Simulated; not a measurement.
# Ag2Cd, PBE: a self-consistent calculation at fixed positions

Program: an electronic-structure code (development build), plane waves with its own PAW datasets. The cell is a crystal's, with a point defect. It was generated, and needn't be a real material.

## Input

Lengths are in Å, energies in eV and positions fractional. Keys for the starting density, mixing and convergence are left out.

```yaml
crystal:
  lattice:
    - [-0.13251, 3.363911, 3.291324]
    - [3.409898, -0.071406, 3.23022]
    - [3.425273, 3.318183, -0.086782]
  atoms:
    - { symbol: Ag, position: [0.299736, 0.22389, 0.245109] }
    - { symbol: Ag, position: [0.744003, 0.766824, 0.707644] }
    - { symbol: Cd, position: [0.035198, 0.994711, 0.042643] }
kpoints:
  mp_grid: { grid: [5, 5, 5], shift: [0.5, 0.0, 0.5] }
magnetization:
  spin_polarized: false
scf:
  occupations: { method: fermi_dirac }
  lower_state_search: "off"
hamiltonian:
  pseudopotentials: { kind: paw }
  xc: pbe
basis:
  ecutwfc: 420
```

## Result

- Free energy: -23434.6203 eV per cell, -7811.5401 eV per atom (its zero depends on the PAW datasets)
- Energy extrapolated to zero smearing: -23434.5980 eV per cell
- Valence electrons: 58
- k-points at the start of the run: 63
- Spin: not polarised

Electrons near each atom are the smooth valence density's integral over a sphere (radii in Å: Ag 1.40, Cd 1.40). The spheres may overlap, only waves up to 11 Å⁻¹ are summed, and the values aren't ionic charges.

| Atom | Electrons |
|---|---|
| Ag 1 | 17.94 |
| Ag 2 | 17.93 |
| Cd 3 | 18.74 |

Long-wave Fourier components of the smooth valence density, as its integral over the cell times exp(-iG·r), in electrons:

| h k l | d, Å | Re | Im |
|---|---|---|---|
| 1 0 0 | 3.998 | 10.1 | -2.73 |
| 0 0 1 | 3.932 | 11.5 | -4.66 |
| 0 1 0 | 3.905 | 19.5 | 0.63 |
| 1 1 1 | 3.799 | 18.3 | -6.58 |
| 0 1 1 | 3.480 | -13.0 | -8.36 |
| 1 0 1 | 3.375 | -13.3 | -7.12 |
| 1 1 0 | 3.302 | -12.7 | 0.23 |
| 1 -1 0 | 2.466 | 31.2 | -6.28 |
| 1 0 -1 | 2.449 | 31.8 | -5.45 |
| 1 1 2 | 2.382 | 27.9 | -3.66 |
| 0 1 -1 | 2.371 | 30.4 | 0.93 |
| 2 1 1 | 2.350 | 27.7 | -8.77 |
| 1 2 1 | 2.344 | 30.3 | -3.10 |
| 1 -1 -1 | 2.127 | 13.2 | -0.92 |

This state isn't known to be the ground state.
